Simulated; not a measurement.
# Sc2Zn4, r2SCAN: a self-consistent calculation at fixed positions

Program: an electronic-structure code (development build), plane waves with its own PAW datasets. The cell is a known structure type with other elements put in, then strained and with its atoms displaced. It was generated, and needn't be a real material.

## Input

Lengths are in Å, energies in eV and positions fractional. Keys for the starting density, mixing and convergence are left out.

```yaml
crystal:
  lattice:
    - [-0.082664, 3.493071, 3.593354]
    - [3.574683, -0.086112, 3.596802]
    - [3.509867, 3.431703, -0.021296]
  atoms:
    - { symbol: Sc, position: [0.956632, 0.034703, 0.021393] }
    - { symbol: Sc, position: [0.26798, 0.236031, 0.172052] }
    - { symbol: Zn, position: [0.629645, 0.654629, 0.640651] }
    - { symbol: Zn, position: [0.188443, 0.603602, 0.552649] }
    - { symbol: Zn, position: [0.588393, 0.638957, 0.062308] }
    - { symbol: Zn, position: [0.606206, 0.154365, 0.610895] }
kpoints:
  mp_grid: { grid: [4, 4, 5], shift: [0.0, 0.0, 0.5] }
magnetization:
  spin_polarized: false
scf:
  occupations: { method: fermi_dirac, width: 0.0341 }
  lower_state_search: "off"
hamiltonian:
  pseudopotentials: { kind: paw }
  xc: r2scan
basis:
  ecutwfc: 500
```

## Result

- Free energy: -17583.3283 eV per cell, -2930.5547 eV per atom (its zero depends on the PAW datasets)
- Energy extrapolated to zero smearing: -17583.3222 eV per cell
- Valence electrons: 70
- k-points at the start of the run: 42
- Spin: not polarised

Electrons near each atom are the smooth valence density's integral over a sphere (radii in Å: Sc 1.40, Zn 1.40). The spheres may overlap, only waves up to 11 Å⁻¹ are summed, and the values aren't ionic charges.

| Atom | Electrons |
|---|---|
| Sc 1 | 9.65 |
| Sc 2 | 9.67 |
| Zn 3 | 12.02 |
| Zn 4 | 11.77 |
| Zn 5 | 12.13 |
| Zn 6 | 11.81 |

Long-wave Fourier components of the smooth valence density, as its integral over the cell times exp(-iG·r), in electrons:

| h k l | d, Å | Re | Im |
|---|---|---|---|
| 0 1 0 | 4.176 | -5.65 | 3.82 |
| 1 0 0 | 4.170 | -12.4 | 3.57 |
| 0 0 1 | 4.073 | -2.35 | 5.25 |
| 1 1 1 | 4.041 | -1.63 | -13.8 |
| 1 1 0 | 3.606 | 2.40 | 0.56 |
| 0 1 1 | 3.581 | 1.39 | -5.07 |
| 1 0 1 | 3.503 | -4.78 | -3.14 |
| 1 -1 0 | 2.558 | 11.0 | 6.67 |
| 1 0 -1 | 2.547 | 12.0 | 6.89 |
| 1 2 1 | 2.534 | 9.51 | 11.9 |
| 0 1 -1 | 2.522 | 10.9 | 0.01 |
| 2 1 1 | 2.504 | 8.52 | 13.3 |
| 1 1 2 | 2.454 | 10.1 | 5.42 |
| 1 -1 -1 | 2.183 | 18.7 | 9.03 |

This state isn't known to be the ground state.
